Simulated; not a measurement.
# Li2N2O6, PBE: a self-consistent calculation at fixed positions

Program: an electronic-structure code (development build), plane waves with its own PAW datasets. The cell is strained, with displaced atoms. It was generated, and needn't be a real material.

## Input

Lengths are in Å, energies in eV and positions fractional. Keys for the starting density, mixing and convergence are left out.

```yaml
crystal:
  lattice:
    - [1.900423, -4.277262, -0.004563]
    - [0.024461, 2.570284, -3.90302]
    - [5.723663, -0.003938, -0.038472]
  atoms:
    - { symbol: Li, position: [0.998486, 0.015844, 3.6e-05] }
    - { symbol: Li, position: [0.002473, 0.496236, 0.485561] }
    - { symbol: "N", position: [0.514614, 0.761342, 0.74805] }
    - { symbol: "N", position: [0.503899, 0.244429, 0.250436] }
    - { symbol: O, position: [0.995527, 0.729916, 0.759104] }
    - { symbol: O, position: [0.510161, 0.254687, 0.750148] }
    - { symbol: O, position: [0.01314, 0.286088, 0.755382] }
    - { symbol: O, position: [0.05345, 0.274759, 0.228492] }
    - { symbol: O, position: [0.490677, 0.775372, 0.26525] }
    - { symbol: O, position: [0.979087, 0.715097, 0.255632] }
kpoints:
  mp_grid: { grid: [5, 5, 4], shift: [0.0, 0.0, 0.0] }
magnetization:
  spin_polarized: false
scf:
  occupations: { method: fermi_dirac, width: 0.0317 }
  lower_state_search: "off"
hamiltonian:
  pseudopotentials: { kind: paw }
  xc: pbe
basis:
  ecutwfc: 420
```

## Result

- Free energy: -4550.2644 eV per cell, -455.0264 eV per atom (its zero depends on the PAW datasets)
- Energy extrapolated to zero smearing: -4550.2404 eV per cell
- Valence electrons: 52
- k-points at the start of the run: 51
- Spin: not polarised

Electrons near each atom are the smooth valence density's integral over a sphere (radii in Å: Li 1.40, N 1.02, O 0.95). The spheres may overlap, only waves up to 11 Å⁻¹ are summed, and the values aren't ionic charges.

| Atom | Electrons |
|---|---|
| Li 1 | 5.03 |
| Li 2 | 5.86 |
| N 3 | 3.93 |
| N 4 | 3.94 |
| O 5 | 5.21 |
| O 6 | 5.23 |
| O 7 | 5.24 |
| O 8 | 5.25 |
| O 9 | 5.24 |
| O 10 | 5.24 |

Long-wave Fourier components of the smooth valence density, as its integral over the cell times exp(-iG·r), in electrons:

| h k l | d, Å | Re | Im |
|---|---|---|---|
| 0 0 1 | 5.035 | 0.44 | -0.19 |
| 1 -1 0 | 3.920 | -2.13 | 0.14 |
| 1 0 1 | 3.919 | -0.12 | -0.07 |
| 0 1 0 | 3.898 | -2.55 | -0.32 |
| 0 1 1 | 3.586 | 6.35 | -1.80 |
| 1 0 0 | 3.567 | 6.41 | -0.79 |
| 1 -1 1 | 3.556 | 6.67 | 0.11 |
| 1 -1 -1 | 2.774 | 1.64 | 0.51 |
| 1 0 2 | 2.768 | 1.36 | 0.21 |
| 0 1 -1 | 2.744 | 1.27 | -0.75 |
| 0 0 2 | 2.518 | -23.1 | 0.91 |
| 0 1 2 | 2.436 | -0.10 | -0.44 |
| 1 0 -1 | 2.418 | 2.11 | -0.15 |
| 1 -1 2 | 2.411 | 2.27 | -0.20 |

This state isn't known to be the ground state.
